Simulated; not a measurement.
# Nb2S2P, PBE: a self-consistent calculation at fixed positions

Program: an electronic-structure code (development build), plane waves with its own PAW datasets. The cell is a known structure type with other elements put in, at an estimated volume. It was generated, and needn't be a real material.

## Input

Lengths are in Å, energies in eV and positions fractional. Keys for the starting density, mixing and convergence are left out.

```yaml
crystal:
  lattice:
    - [1.701082, 2.946353, 0.0]
    - [-1.701082, 2.946353, 0.0]
    - [0.0, -1.964236, 8.820616]
  atoms:
    - { symbol: Nb, position: [0.374, 0.374, 0.122] }
    - { symbol: Nb, position: [0.626, 0.626, 0.878] }
    - { symbol: S, position: [0.23, 0.23, 0.69] }
    - { symbol: S, position: [0.77, 0.77, 0.31] }
    - { symbol: P, position: [0.0, 0.0, 0.0] }
kpoints:
  mp_grid: { grid: [6, 6, 2], shift: [0.0, 0.0, 0.5] }
magnetization:
  spin_polarized: false
scf:
  occupations: { method: fermi_dirac }
  lower_state_search: "off"
hamiltonian:
  pseudopotentials: { kind: paw }
  xc: pbe
basis:
  ecutwfc: 420
```

## Result

- Free energy: -11666.1997 eV per cell, -2333.2399 eV per atom (its zero depends on the PAW datasets)
- Energy extrapolated to zero smearing: -11666.1474 eV per cell
- Valence electrons: 43
- k-points at the start of the run: 21
- Spin: not polarised

Electrons near each atom are the smooth valence density's integral over a sphere (radii in Å: Nb 1.40, S 1.32, P 1.39). The spheres may overlap, only waves up to 11 Å⁻¹ are summed, and the values aren't ionic charges.

| Atom | Electrons |
|---|---|
| Nb 1 | 12.06 |
| Nb 2 | 12.06 |
| S 3 | 5.28 |
| S 4 | 5.28 |
| P 5 | 6.46 |

Long-wave Fourier components of the smooth valence density, as its integral over the cell times exp(-iG·r), in electrons:

| h k l | d, Å | Re | Im |
|---|---|---|---|
| 0 0 1 | 8.821 | 17.5 | 0.00 |
| 0 0 2 | 4.410 | -1.96 | 0.00 |
| 0 0 3 | 2.940 | -2.43 | 0.00 |
| 0 1 0 | 2.928 | -6.92 | 0.00 |
| 1 0 0 | 2.928 | -6.92 | 0.00 |
| 1 1 -1 | 2.928 | -6.92 | 0.00 |
| 0 1 -1 | 2.876 | -3.19 | 0.00 |
| 1 0 -1 | 2.876 | -3.19 | 0.00 |
| 1 1 0 | 2.876 | -3.19 | 0.00 |
| 0 1 1 | 2.692 | -6.77 | 0.00 |
| 1 0 1 | 2.692 | -6.77 | 0.00 |
| 1 1 -2 | 2.692 | -6.77 | 0.00 |
| 0 1 -2 | 2.574 | 11.1 | 0.00 |
| 1 0 -2 | 2.574 | 11.1 | 0.00 |

This state isn't known to be the ground state.
